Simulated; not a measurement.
# TmS, r2SCAN0: a self-consistent calculation at fixed positions

Program: an electronic-structure code (development build), plane waves with its own PAW datasets. The cell is a known structure type with other elements put in, at an estimated volume. It was generated, and needn't be a real material.

## Input

Lengths are in Å, energies in eV and positions fractional. Keys for the starting density, mixing and convergence are left out.

```yaml
crystal:
  lattice:
    - [0.0, 2.747307, 2.747307]
    - [2.747307, 0.0, 2.747307]
    - [2.747307, 2.747307, 0.0]
  atoms:
    - { symbol: Tm, position: [0.0, 0.0, 0.0], spin: 2.0 }
    - { symbol: S, position: [0.5, 0.5, 0.5], spin: 0.0 }
kpoints:
  mp_grid: { grid: [3, 3, 3], shift: [0, 0, 0] }
magnetization:
  spin_polarized: true
scf:
  occupations: { method: fermi_dirac }
hamiltonian:
  pseudopotentials: { kind: paw }
  xc: r2scan0
basis:
  ecutwfc: 500
```

## Result

The hybrid ran on the mesh above. Its free energy and density were then corrected to a 6×6×6 mesh, by adding the change that an r2SCAN run showed between the two meshes.

- Free energy: -13827.9239 eV per cell, -6913.9619 eV per atom (its zero depends on the PAW datasets)
- Valence electrons: 29
- Spin: collinear
- Total spin moment of the cell: about 1.3 μB

Electrons near each atom are the smooth valence density's integral over a sphere (radii in Å: Tm 1.40, S 1.32). The spheres may overlap, only waves up to 11 Å⁻¹ are summed, and the values aren't ionic charges. The spin moments are the program's own, from other spheres that don't overlap.

| Atom | Electrons | Spin moment, μB |
|---|---|---|
| Tm 1 | 20.92 | 1.50 |
| S 2 | 5.54 | -0.01 |

Long-wave Fourier components of the smooth valence density, as its integral over the cell times exp(-iG·r), in electrons:

| h k l | d, Å | Re | Im |
|---|---|---|---|
| 0 1 0 | 3.172 | 13.3 | 0.00 |
| 1 0 0 | 3.172 | 13.3 | 0.00 |
| 1 1 1 | 3.172 | 13.3 | 0.00 |
| 0 0 1 | 3.172 | 13.3 | 0.00 |
| 0 1 1 | 2.747 | 17.3 | 0.00 |
| 1 0 1 | 2.747 | 17.2 | 0.00 |
| 1 1 0 | 2.747 | 17.2 | 0.00 |
| 1 1 2 | 1.943 | 12.0 | 0.00 |
| 1 -1 0 | 1.943 | 12.0 | 0.00 |
| 0 1 -1 | 1.943 | 12.0 | 0.00 |
| 1 0 -1 | 1.943 | 12.0 | 0.00 |
| 1 2 1 | 1.943 | 12.0 | 0.00 |
| 2 1 1 | 1.943 | 12.0 | 0.00 |
| 1 -1 1 | 1.657 | 9.28 | 0.00 |

This state isn't known to be the ground state. A hybrid can settle in a wrong state on a partly filled d or f shell, so these values are doubtful.
